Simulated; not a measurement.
# PbPd2Y, r2SCAN: a self-consistent calculation at fixed positions

Program: an electronic-structure code (development build), plane waves with its own PAW datasets. The cell is strained, with displaced atoms. It was generated, and needn't be a real material.

## Input

Lengths are in Å, energies in eV and positions fractional. Keys for the starting density, mixing and convergence are left out.

```yaml
crystal:
  lattice:
    - [-0.165445, 3.329772, 3.336083]
    - [3.410631, -0.098133, 3.26877]
    - [3.407131, 3.258959, -0.094633]
  atoms:
    - { symbol: Pb, position: [0.008295, 0.98007, 0.998551] }
    - { symbol: Pd, position: [0.271422, 0.255619, 0.222285] }
    - { symbol: Pd, position: [0.745577, 0.752468, 0.742036] }
    - { symbol: "Y", position: [0.506258, 0.520549, 0.482368] }
kpoints:
  mp_grid: { grid: [5, 5, 5], shift: [0.0, 0.5, 0.5] }
magnetization:
  spin_polarized: false
scf:
  occupations: { method: methfessel_paxton, width: 0.0481 }
  lower_state_search: "off"
hamiltonian:
  pseudopotentials: { kind: paw }
  xc: r2scan
basis:
  ecutwfc: 500
```

## Result

- Free energy: -29754.9000 eV per cell, -7438.7250 eV per atom (its zero depends on the PAW datasets)
- Energy extrapolated to zero smearing: -29754.9000 eV per cell
- Valence electrons: 61
- k-points at the start of the run: 63
- Spin: not polarised

Electrons near each atom are the smooth valence density's integral over a sphere (radii in Å: Pb 1.40, Pd 1.40, Y 1.40). The spheres may overlap, only waves up to 11 Å⁻¹ are summed, and the values aren't ionic charges.

| Atom | Electrons |
|---|---|
| Pb 1 | 12.18 |
| Pd 2 | 17.37 |
| Pd 3 | 17.38 |
| Y 4 | 8.94 |

Long-wave Fourier components of the smooth valence density, as the integral over the cell of the density times exp(-iG·r), in electrons:

| h k l | d, Å | Re | Im |
|---|---|---|---|
| 1 0 0 | 4.030 | 0.40 | -0.11 |
| 0 1 0 | 3.929 | 2.39 | 2.07 |
| 0 0 1 | 3.924 | 4.44 | -0.47 |
| 1 1 1 | 3.782 | 3.43 | 1.16 |
| 0 1 1 | 3.485 | -11.2 | -1.21 |
| 1 1 0 | 3.347 | -11.1 | 1.61 |
| 1 0 1 | 3.340 | -11.1 | -1.43 |
| 1 -1 0 | 2.474 | 29.3 | -1.22 |
| 1 0 -1 | 2.474 | 29.0 | -4.16 |
| 0 1 -1 | 2.376 | 27.7 | -2.81 |
| 1 2 1 | 2.359 | 27.6 | 0.59 |
| 1 1 2 | 2.354 | 27.5 | 3.37 |
| 2 1 1 | 2.353 | 27.6 | -0.56 |
| 1 -1 -1 | 2.143 | 3.62 | -1.13 |

This state isn't known to be the ground state.
